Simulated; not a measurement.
# SeZn, r2SCAN: a self-consistent calculation at fixed positions

Program: an electronic-structure code (development build), plane waves with its own PAW datasets. The cell is a known structure type with other elements put in, at an estimated volume. It was generated, and needn't be a real material.

## Input

Lengths are in Å, energies in eV and positions fractional. Keys for the starting density, mixing and convergence are left out.

```yaml
crystal:
  lattice:
    - [0.0, 2.644008, 2.644008]
    - [2.644008, 0.0, 2.644008]
    - [2.644008, 2.644008, 0.0]
  atoms:
    - { symbol: Se, position: [0.5, 0.5, 0.5] }
    - { symbol: Zn, position: [0.0, 0.0, 0.0] }
kpoints:
  mp_grid: { grid: [6, 6, 6], shift: [0.0, 0.0, 0.0] }
magnetization:
  spin_polarized: false
scf:
  occupations: { method: fermi_dirac }
  lower_state_search: "off"
hamiltonian:
  pseudopotentials: { kind: paw }
  xc: r2scan
basis:
  ecutwfc: 500
```

## Result

- Free energy: -8804.8600 eV per cell, -4402.4300 eV per atom (its zero depends on the PAW datasets)
- Energy extrapolated to zero smearing: -8804.8554 eV per cell
- Valence electrons: 28
- k-points at the start of the run: 16
- Spin: not polarised

Electrons near each atom are the smooth valence density's integral over a sphere (radii in Å: Se 1.40, Zn 1.40). The spheres may overlap, only waves up to 11 Å⁻¹ are summed, and the values aren't ionic charges.

| Atom | Electrons |
|---|---|
| Se 1 | 15.25 |
| Zn 2 | 11.19 |

Long-wave Fourier components of the smooth valence density, as its integral over the cell times exp(-iG·r), in electrons:

| h k l | d, Å | Re | Im |
|---|---|---|---|
| 0 0 1 | 3.053 | -2.58 | 0.00 |
| 0 1 0 | 3.053 | -2.58 | 0.00 |
| 1 0 0 | 3.053 | -2.58 | 0.00 |
| 1 1 1 | 3.053 | -2.58 | 0.00 |
| 0 1 1 | 2.644 | 17.8 | 0.00 |
| 1 0 1 | 2.644 | 17.8 | 0.00 |
| 1 1 0 | 2.644 | 17.8 | 0.00 |
| 0 1 -1 | 1.870 | 13.3 | 0.00 |
| 1 0 -1 | 1.870 | 13.3 | 0.00 |
| 1 1 2 | 1.870 | 13.3 | 0.00 |
| 1 -1 0 | 1.870 | 13.3 | 0.00 |
| 1 2 1 | 1.870 | 13.3 | 0.00 |
| 2 1 1 | 1.870 | 13.3 | 0.00 |
| 0 1 2 | 1.594 | -0.76 | 0.00 |

This state isn't known to be the ground state.
